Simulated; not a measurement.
# Th2Pd4Ge4, PBE: a self-consistent calculation at fixed positions

Program: an electronic-structure code (development build), plane waves with its own PAW datasets. The cell is strained, with displaced atoms. It was generated, and needn't be a real material.

## Input

Lengths are in Å, energies in eV and positions fractional. Keys for the starting density, mixing and convergence are left out.

```yaml
crystal:
  lattice:
    - [-2.160265, 2.156277, 5.09906]
    - [4.329384, 0.001366, 0.003183]
    - [2.162998, 6.484145, -5.104409]
  atoms:
    - { symbol: Th, position: [0.017544, 0.027613, 0.000193] }
    - { symbol: Th, position: [0.490969, 0.978642, 0.50732] }
    - { symbol: Pd, position: [0.134845, 0.240498, 0.623034] }
    - { symbol: Pd, position: [0.606737, 0.250916, 0.13148] }
    - { symbol: Pd, position: [0.365434, 0.729417, 0.880484] }
    - { symbol: Pd, position: [0.876331, 0.709674, 0.376425] }
    - { symbol: Ge, position: [0.056281, 0.379023, 0.307654] }
    - { symbol: Ge, position: [0.558715, 0.356163, 0.804929] }
    - { symbol: Ge, position: [0.436848, 0.622554, 0.177799] }
    - { symbol: Ge, position: [0.936645, 0.644357, 0.690523] }
kpoints:
  mp_grid: { grid: [4, 5, 3], shift: [0.0, 0.5, 0.5] }
magnetization:
  spin_polarized: false
scf:
  occupations: { method: fermi_dirac }
  lower_state_search: "off"
hamiltonian:
  pseudopotentials: { kind: paw }
  xc: pbe
basis:
  ecutwfc: 420
```

## Result

- Free energy: -71546.2658 eV per cell, -7154.6266 eV per atom (its zero depends on the PAW datasets)
- Energy extrapolated to zero smearing: -71546.1998 eV per cell
- Valence electrons: 152
- k-points at the start of the run: 31
- Spin: not polarised

Electrons near each atom are the smooth valence density's integral over a sphere (radii in Å: Th 1.40, Pd 1.40, Ge 1.40). The spheres may overlap, only waves up to 11 Å⁻¹ are summed, and the values aren't ionic charges.

| Atom | Electrons |
|---|---|
| Th 1 | 8.45 |
| Th 2 | 8.43 |
| Pd 3 | 17.52 |
| Pd 4 | 17.54 |
| Pd 5 | 17.56 |
| Pd 6 | 17.50 |
| Ge 7 | 13.25 |
| Ge 8 | 13.22 |
| Ge 9 | 13.36 |
| Ge 10 | 13.26 |

Long-wave Fourier components of the smooth valence density, as its integral over the cell times exp(-iG·r), in electrons:

| h k l | d, Å | Re | Im |
|---|---|---|---|
| 0 0 1 | 7.960 | 0.41 | 0.01 |
| 1 0 0 | 5.342 | -1.09 | -3.90 |
| 1 0 -1 | 5.102 | -45.8 | -2.73 |
| 0 1 0 | 3.988 | -22.5 | -0.70 |
| 1 -1 -1 | 3.983 | -16.3 | 0.31 |
| 0 0 2 | 3.980 | -19.5 | -2.43 |
| 1 0 1 | 3.977 | -19.0 | -2.17 |
| 0 1 1 | 3.804 | -0.64 | 3.07 |
| 1 -1 0 | 3.801 | 0.02 | -4.19 |
| 1 0 -2 | 3.692 | 1.26 | -7.25 |
| 0 1 -1 | 3.366 | 0.65 | -4.21 |
| 1 -1 -2 | 3.364 | 0.83 | 10.5 |
| 0 1 2 | 3.059 | -0.66 | -1.78 |
| 1 -1 1 | 3.057 | -0.15 | 6.55 |

This state isn't known to be the ground state.
